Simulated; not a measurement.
# Te4CdAl2, a composed functional: a self-consistent calculation at fixed positions

Program: an electronic-structure code (development build), plane waves with its own PAW datasets. The cell is strained, with displaced atoms. It was generated, and needn't be a real material.

## Input

Lengths are in Å, energies in eV and positions fractional. Keys for the starting density, mixing and convergence are left out.

```yaml
crystal:
  lattice:
    - [-0.019112, 6.109492, 0.044376]
    - [6.095516, -0.019112, 0.027599]
    - [3.010171, 3.00012, -6.048189]
  atoms:
    - { symbol: Te, position: [0.391228, 0.376701, 0.710399] }
    - { symbol: Te, position: [0.602199, 0.146637, 0.251032] }
    - { symbol: Te, position: [0.9208, 0.897469, 0.711295] }
    - { symbol: Te, position: [0.074584, 0.667332, 0.237414] }
    - { symbol: Cd, position: [0.968433, 0.998404, 0.983189] }
    - { symbol: Al, position: [0.775719, 0.254509, 0.521299] }
    - { symbol: Al, position: [0.480073, 0.50011, 0.010734] }
kpoints:
  mp_grid: { grid: [4, 4, 3], shift: [0.0, 0.0, 0.0] }
magnetization:
  spin_polarized: false
scf:
  occupations: { method: fermi_dirac }
  lower_state_search: "off"
hamiltonian:
  pseudopotentials: { kind: paw }
  xc: { exchange: { b88: 0.78, rpbe: 0.22 }, correlation: pbe }
basis:
  ecutwfc: 420
```

## Result

- Free energy: -37346.3125 eV per cell, -5335.1875 eV per atom (its zero depends on the PAW datasets)
- Energy extrapolated to zero smearing: -37346.3122 eV per cell
- Valence electrons: 90
- k-points at the start of the run: 26
- Spin: not polarised

Electrons near each atom are the smooth valence density's integral over a sphere (radii in Å: Te 1.40, Cd 1.40, Al 1.40). The spheres may overlap, only waves up to 11 Å⁻¹ are summed, and the values aren't ionic charges.

| Atom | Electrons |
|---|---|
| Te 1 | 14.20 |
| Te 2 | 14.20 |
| Te 3 | 14.31 |
| Te 4 | 14.29 |
| Cd 5 | 19.10 |
| Al 6 | 2.19 |
| Al 7 | 1.84 |

Long-wave Fourier components of the smooth valence density, as the integral over the cell of the density times exp(-iG·r), in electrons:

| h k l | d, Å | Re | Im |
|---|---|---|---|
| 0 0 1 | 6.083 | 12.0 | 1.19 |
| 1 0 0 | 5.492 | 18.2 | 4.82 |
| 0 1 0 | 5.470 | 18.2 | -1.91 |
| 0 1 1 | 5.430 | 17.3 | 4.77 |
| 1 0 1 | 5.428 | 19.1 | 3.67 |
| 1 -1 0 | 4.329 | 18.0 | -9.57 |
| 1 1 1 | 4.301 | 15.4 | 7.63 |
| 1 1 0 | 3.540 | 21.2 | 44.9 |
| 1 -1 -1 | 3.533 | 16.9 | -38.4 |
| 1 -1 1 | 3.521 | 3.48 | 44.1 |
| 1 1 2 | 3.484 | 21.6 | -35.7 |
| 1 0 -1 | 3.402 | 11.3 | 0.51 |
| 0 1 -1 | 3.391 | 11.3 | 0.40 |
| 0 1 2 | 3.362 | 12.1 | 3.46 |

This state isn't known to be the ground state.
